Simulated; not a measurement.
# Be2Li2Ge2, PBE: a self-consistent calculation at fixed positions

Program: an electronic-structure code (development build), plane waves with its own PAW datasets. The cell is a known structure type with other elements put in, at an estimated volume. It was generated, and needn't be a real material.

## Input

Lengths are in Å, energies in eV and positions fractional. Keys for the starting density, mixing and convergence are left out.

```yaml
crystal:
  lattice:
    - [3.647889, 0.0, 0.0]
    - [0.0, 3.647889, 0.0]
    - [0.0, 0.0, 6.083513]
  atoms:
    - { symbol: Be, position: [0.0, 0.0, 0.0] }
    - { symbol: Be, position: [0.5, 0.5, 0.0] }
    - { symbol: Li, position: [0.5, 0.0, 0.659] }
    - { symbol: Li, position: [0.0, 0.5, 0.341] }
    - { symbol: Ge, position: [0.5, 0.0, 0.219] }
    - { symbol: Ge, position: [0.0, 0.5, 0.781] }
kpoints:
  mp_grid: { grid: [5, 5, 3], shift: [0.0, 0.0, 0.5] }
magnetization:
  spin_polarized: false
scf:
  occupations: { method: fermi_dirac }
  lower_state_search: "off"
hamiltonian:
  pseudopotentials: { kind: paw }
  xc: pbe
basis:
  ecutwfc: 420
```

## Result

- Free energy: -9185.2669 eV per cell, -1530.8778 eV per atom (its zero depends on the PAW datasets)
- Energy extrapolated to zero smearing: -9185.2195 eV per cell
- Valence electrons: 38
- k-points at the start of the run: 12
- Spin: not polarised

Electrons near each atom are the smooth valence density's integral over a sphere (radii in Å: Be 1.31, Li 1.40, Ge 1.40). The spheres may overlap, only waves up to 11 Å⁻¹ are summed, and the values aren't ionic charges.

| Atom | Electrons |
|---|---|
| Be 1 | 2.21 |
| Be 2 | 2.21 |
| Li 3 | 2.84 |
| Li 4 | 2.84 |
| Ge 5 | 13.21 |
| Ge 6 | 13.21 |

Long-wave Fourier components of the smooth valence density, as its integral over the cell times exp(-iG·r), in electrons:

| h k l | d, Å | Re | Im |
|---|---|---|---|
| 0 0 1 | 6.083 | 5.11 | 0.00 |
| 0 1 1 | 3.128 | 0.00 | -16.3 |
| 0 1 -1 | 3.128 | 0.00 | 16.3 |
| 1 0 1 | 3.128 | 0.00 | 16.3 |
| 1 0 -1 | 3.128 | 0.00 | -16.3 |
| 0 0 2 | 3.042 | -18.4 | 0.00 |
| 1 1 0 | 2.579 | -20.3 | 0.00 |
| 1 -1 0 | 2.579 | -20.3 | 0.00 |
| 1 1 1 | 2.375 | -0.97 | 0.00 |
| 1 1 -1 | 2.375 | -0.97 | 0.00 |
| 1 -1 1 | 2.375 | -0.97 | 0.00 |
| 1 -1 -1 | 2.375 | -0.97 | 0.00 |
| 0 1 2 | 2.336 | 0.00 | -9.16 |
| 0 1 -2 | 2.336 | 0.00 | 9.16 |

This state isn't known to be the ground state.
